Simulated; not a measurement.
# MnI2, a composed functional: a self-consistent calculation at fixed positions

Program: an electronic-structure code (development build), plane waves with its own PAW datasets. The cell matches entry 9009110 of the Crystallography Open Database, at 0.993 times its volume per atom.

## Input

Lengths are in Å, energies in eV and positions fractional. Keys for the starting density, mixing and convergence are left out.

```yaml
crystal:
  lattice:
    - [4.150696, 0.0, 0.0]
    - [-2.075348, 3.594613, 0.0]
    - [0.0, 0.0, 6.804747]
  atoms:
    - { symbol: Mn, position: [0.0, 0.0, 0.0] }
    - { symbol: I, position: [0.33333, 0.66667, 0.25] }
    - { symbol: I, position: [0.66667, 0.33333, 0.75] }
kpoints:
  mp_grid: { grid: [3, 3, 2], shift: [0, 0, 0] }
magnetization:
  spin_polarized: false
scf:
  occupations: { method: fermi_dirac }
hamiltonian:
  pseudopotentials: { kind: paw }
  xc: { preset: r2scan0, exx: 0.369 }
basis:
  ecutwfc: 500
```

## Result

The hybrid ran on the mesh above. Its free energy and density were then corrected to a 5×5×3 mesh, by adding the change that an r2SCAN run showed between the two meshes.

- Free energy: -18955.6549 eV per cell, -6318.5516 eV per atom (its zero depends on the PAW datasets)
- Valence electrons: 49
- k-points at the start of the run: 6
- Spin: not polarised

Electrons near each atom are the smooth valence density's integral over a sphere (radii in Å: Mn 1.40, I 1.40). The spheres may overlap, only waves up to 11 Å⁻¹ are summed, and the values aren't ionic charges.

| Atom | Electrons |
|---|---|
| Mn 1 | 13.77 |
| I 2 | 15.09 |
| I 3 | 15.09 |

Long-wave Fourier components of the smooth valence density, as its integral over the cell times exp(-iG·r), in electrons:

| h k l | d, Å | Re | Im |
|---|---|---|---|
| 0 0 1 | 6.805 | 13.7 | 0.00 |
| 0 1 0 | 3.595 | -0.30 | 0.00 |
| 1 0 0 | 3.595 | -0.30 | 0.00 |
| 1 -1 0 | 3.595 | -0.30 | 0.00 |
| 0 0 2 | 3.402 | -11.3 | 0.00 |
| 0 1 1 | 3.178 | 29.0 | 0.00 |
| 0 1 -1 | 3.178 | -7.76 | 0.00 |
| 1 0 1 | 3.178 | -7.76 | 0.00 |
| 1 0 -1 | 3.178 | 29.0 | 0.00 |
| 1 -1 1 | 3.178 | 29.0 | 0.00 |
| 1 -1 -1 | 3.178 | -7.76 | 0.00 |
| 0 1 2 | 2.471 | 17.4 | 0.00 |
| 0 1 -2 | 2.471 | 17.4 | 0.00 |
| 1 0 2 | 2.471 | 17.4 | 0.00 |

This state isn't known to be the ground state.
